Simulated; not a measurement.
# Ir4Si16Ru4La2, a composed functional: a self-consistent calculation at fixed positions

Program: an electronic-structure code (development build), plane waves with its own PAW datasets. The cell is a stack of two films. It was generated, and needn't be a real material.

## Input

Lengths are in Å, energies in eV and positions fractional. Keys for the starting density, mixing and convergence are left out.

```yaml
crystal:
  lattice:
    - [3.937522, -0.007923, 0.007525]
    - [-0.008454, 4.206677, -0.003702]
    - [0.050424, -0.023248, 26.404176]
  atoms:
    - { symbol: Ir, position: [0.230238, 0.311423, 0.262749] }
    - { symbol: Ir, position: [0.736602, 0.299581, 0.599293] }
    - { symbol: Si, position: [0.226749, 0.805541, 0.297238] }
    - { symbol: Si, position: [0.748114, 0.804703, 0.636406] }
    - { symbol: Ru, position: [0.722052, 0.800261, 0.227036] }
    - { symbol: Ru, position: [0.230935, 0.806969, 0.564983] }
    - { symbol: Si, position: [0.71466, 0.303871, 0.29896] }
    - { symbol: Si, position: [0.224067, 0.303454, 0.637749] }
    - { symbol: Si, position: [0.738672, 0.304965, 0.146601] }
    - { symbol: Si, position: [0.23864, 0.303501, 0.485245] }
    - { symbol: Ir, position: [0.723271, 0.30886, 0.074188] }
    - { symbol: Ir, position: [0.231382, 0.311937, 0.412456] }
    - { symbol: Si, position: [0.227576, 0.306388, 0.187426] }
    - { symbol: Si, position: [0.735136, 0.312695, 0.525988] }
    - { symbol: Ru, position: [0.220272, 0.810176, 0.116862] }
    - { symbol: Ru, position: [0.735276, 0.804281, 0.456398] }
    - { symbol: Si, position: [0.747175, 0.804748, 0.035143] }
    - { symbol: Si, position: [0.227394, 0.808461, 0.375537] }
    - { symbol: Si, position: [0.236058, 0.306566, 0.042195] }
    - { symbol: Si, position: [0.729633, 0.310533, 0.379778] }
    - { symbol: La, position: [0.627499, 0.81693, 0.774173] }
    - { symbol: La, position: [0.120078, 0.815825, 0.92238] }
    - { symbol: Si, position: [0.128989, 0.305109, 0.824311] }
    - { symbol: Si, position: [0.634918, 0.317742, 0.973975] }
    - { symbol: Si, position: [0.131245, 0.327539, 0.723301] }
    - { symbol: Si, position: [0.625091, 0.318166, 0.873908] }
kpoints:
  mp_grid: { grid: [5, 4, 1], shift: [0.5, 0.5, 0.0] }
magnetization:
  spin_polarized: false
scf:
  occupations: { method: gaussian, width: 0.0412 }
  lower_state_search: "off"
hamiltonian:
  pseudopotentials: { kind: paw }
  xc: { exchange: { rpbe: 0.17, rpw86: 0.83 }, correlation: pbesol }
basis:
  ecutwfc: 420
```

## Result

- Free energy: -94743.0770 eV per cell, -3643.9645 eV per atom (its zero depends on the PAW datasets)
- Energy extrapolated to zero smearing: -94743.0719 eV per cell
- Valence electrons: 218
- k-points at the start of the run: 10
- Spin: not polarised

Electrons near each atom are the smooth valence density's integral over a sphere (radii in Å: Ir 1.40, Si 1.40, Ru 1.40, La 1.40). The spheres may overlap, only waves up to 11 Å⁻¹ are summed, and the values aren't ionic charges.

| Atom | Electrons |
|---|---|
| Ir 1 | 17.03 |
| Ir 2 | 16.99 |
| Si 3 | 4.19 |
| Si 4 | 3.65 |
| Ru 5 | 14.92 |
| Ru 6 | 14.92 |
| Si 7 | 4.40 |
| Si 8 | 4.10 |
| Si 9 | 4.85 |
| Si 10 | 4.80 |
| Ir 11 | 17.16 |
| Ir 12 | 17.12 |
| Si 13 | 4.54 |
| Si 14 | 4.77 |
| Ru 15 | 14.89 |
| Ru 16 | 14.89 |
| Si 17 | 3.66 |
| Si 18 | 4.03 |
| Si 19 | 4.34 |
| Si 20 | 4.52 |
| La 21 | 8.24 |
| La 22 | 8.27 |
| Si 23 | 3.48 |
| Si 24 | 3.46 |
| Si 25 | 3.30 |
| Si 26 | 3.51 |

Long-wave Fourier components of the smooth valence density, as its integral over the cell times exp(-iG·r), in electrons:

| h k l | d, Å | Re | Im |
|---|---|---|---|
| 0 0 1 | 26.404 | -20.6 | -36.5 |
| 0 0 2 | 13.202 | 13.6 | -22.2 |
| 0 0 3 | 8.801 | -14.1 | 4.01 |
| 0 0 4 | 6.601 | -6.24 | -13.5 |
| 0 0 5 | 5.281 | 12.6 | -24.6 |
| 0 0 6 | 4.401 | -68.9 | 17.8 |
| 0 1 0 | 4.207 | -2.92 | -6.04 |
| 0 1 -1 | 4.155 | 6.25 | -0.54 |
| 0 1 1 | 4.153 | -3.49 | 6.35 |
| 0 1 -2 | 4.010 | -1.22 | 1.68 |
| 0 1 2 | 4.006 | 2.38 | -1.24 |
| 1 0 0 | 3.938 | 0.96 | 0.27 |
| 1 0 1 | 3.897 | -10.4 | 3.21 |
| 1 0 -1 | 3.892 | 10.5 | 5.39 |

This state isn't known to be the ground state.
